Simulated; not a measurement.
# ZnSe, ωPBEh: a self-consistent calculation at fixed positions

Program: an electronic-structure code (development build), plane waves with its own PAW datasets. The cell matches entry 1538613 of the Crystallography Open Database, at 1.014 times its volume per atom.

## Input

Lengths are in Å, energies in eV and positions fractional. Keys for the starting density, mixing and convergence are left out.

```yaml
crystal:
  lattice:
    - [0.0, 2.900374, 2.900374]
    - [2.900374, 0.0, 2.900374]
    - [2.900374, 2.900374, 0.0]
  atoms:
    - { symbol: Zn, position: [0.25, 0.25, 0.25] }
    - { symbol: Se, position: [0.0, 0.0, 0.0] }
kpoints:
  mp_grid: { grid: [3, 3, 3], shift: [0, 0, 0] }
magnetization:
  spin_polarized: false
scf:
  occupations: { method: fermi_dirac }
hamiltonian:
  pseudopotentials: { kind: paw }
  xc: wpbeh
basis:
  ecutwfc: 420
```

## Result

The hybrid ran on the mesh above. Its free energy and density were then corrected to a 5×5×5 mesh, by adding the change that a PBE run showed between the two meshes.

- Free energy: -8791.0245 eV per cell, -4395.5123 eV per atom (its zero depends on the PAW datasets)
- Valence electrons: 28
- k-points at the start of the run: 4
- Spin: not polarised

Electrons near each atom are the smooth valence density's integral over a sphere (radii in Å: Zn 1.40, Se 1.40). The spheres may overlap, only waves up to 11 Å⁻¹ are summed, and the values aren't ionic charges.

| Atom | Electrons |
|---|---|
| Zn 1 | 11.13 |
| Se 2 | 15.05 |

Long-wave Fourier components of the smooth valence density, as its integral over the cell times exp(-iG·r), in electrons:

| h k l | d, Å | Re | Im |
|---|---|---|---|
| 0 0 1 | 3.349 | 11.7 | -8.88 |
| 0 1 0 | 3.349 | 11.7 | -8.88 |
| 1 0 0 | 3.349 | 11.7 | -8.88 |
| 1 1 1 | 3.349 | 11.7 | 8.88 |
| 0 1 1 | 2.900 | 2.38 | 0.00 |
| 1 0 1 | 2.900 | 2.38 | 0.00 |
| 1 1 0 | 2.900 | 2.38 | 0.00 |
| 1 2 1 | 2.051 | 14.5 | 0.00 |
| 2 1 1 | 2.051 | 14.5 | 0.00 |
| 0 1 -1 | 2.051 | 14.5 | 0.00 |
| 1 0 -1 | 2.051 | 14.5 | 0.00 |
| 1 1 2 | 2.051 | 14.5 | 0.00 |
| 1 -1 0 | 2.051 | 14.5 | 0.00 |
| 0 1 2 | 1.749 | 6.69 | 5.70 |

This state isn't known to be the ground state.
